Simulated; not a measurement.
# Pb2CoSiO6, r2SCAN: a self-consistent calculation at fixed positions

Program: an electronic-structure code (development build), plane waves with its own PAW datasets. The cell is a known structure type with other elements put in, at an estimated volume. It was generated, and needn't be a real material.

## Input

Lengths are in Å, energies in eV and positions fractional. Keys for the starting density, mixing and convergence are left out.

```yaml
crystal:
  lattice:
    - [-2.732403, 2.732403, 3.863041]
    - [2.732403, -2.732403, 3.863041]
    - [2.732403, 2.732403, -3.863041]
  atoms:
    - { symbol: Pb, position: [0.25, 0.75, 0.5] }
    - { symbol: Pb, position: [0.75, 0.25, 0.5] }
    - { symbol: Co, position: [0.0, 0.0, 0.0] }
    - { symbol: Si, position: [0.5, 0.5, 0.0] }
    - { symbol: O, position: [0.26145, 0.26145, 0.5229] }
    - { symbol: O, position: [0.26145, 0.73855, 0.0] }
    - { symbol: O, position: [0.73855, 0.73855, 0.4771] }
    - { symbol: O, position: [0.73855, 0.26145, 0.0] }
    - { symbol: O, position: [0.2596, 0.2596, 0.0] }
    - { symbol: O, position: [0.7404, 0.7404, 0.0] }
kpoints:
  mp_grid: { grid: [4, 4, 5], shift: [0.5, 0.5, 0.0] }
magnetization:
  spin_polarized: false
scf:
  occupations: { method: fermi_dirac, width: 0.0103 }
  lower_state_search: "off"
hamiltonian:
  pseudopotentials: { kind: paw }
  xc: r2scan
basis:
  ecutwfc: 500
```

## Result

- Free energy: -33022.4446 eV per cell, -3302.2445 eV per atom (its zero depends on the PAW datasets)
- Energy extrapolated to zero smearing: -33022.4434 eV per cell
- Valence electrons: 85
- k-points at the start of the run: 26
- Spin: not polarised

Electrons near each atom are the smooth valence density's integral over a sphere (radii in Å: Pb 1.40, Co 1.39, Si 1.40, O 0.95). The spheres may overlap, only waves up to 11 Å⁻¹ are summed, and the values aren't ionic charges.

| Atom | Electrons |
|---|---|
| Pb 1 | 11.71 |
| Pb 2 | 11.71 |
| Co 3 | 16.85 |
| Si 4 | 5.26 |
| O 5 | 5.71 |
| O 6 | 5.71 |
| O 7 | 5.71 |
| O 8 | 5.71 |
| O 9 | 5.71 |
| O 10 | 5.71 |

Long-wave Fourier components of the smooth valence density, as its integral over the cell times exp(-iG·r), in electrons:

| h k l | d, Å | Re | Im |
|---|---|---|---|
| 0 1 0 | 4.462 | 10.2 | 0.00 |
| 0 1 -1 | 4.462 | 10.2 | 0.00 |
| 1 0 0 | 4.462 | 10.2 | 0.00 |
| 1 0 -1 | 4.462 | 10.2 | 0.00 |
| 0 0 1 | 3.864 | 7.16 | 0.00 |
| 1 -1 0 | 3.864 | 7.16 | 0.00 |
| 1 1 -1 | 3.863 | 7.12 | 0.00 |
| 1 -1 1 | 2.732 | 17.5 | 0.00 |
| 1 -1 -1 | 2.732 | 17.5 | 0.00 |
| 0 2 -1 | 2.732 | 17.5 | 0.00 |
| 1 1 0 | 2.732 | 17.5 | 0.00 |
| 1 1 -2 | 2.732 | 17.5 | 0.00 |
| 2 0 -1 | 2.732 | 17.5 | 0.00 |
| 0 1 1 | 2.330 | 11.0 | 0.00 |

This state isn't known to be the ground state.
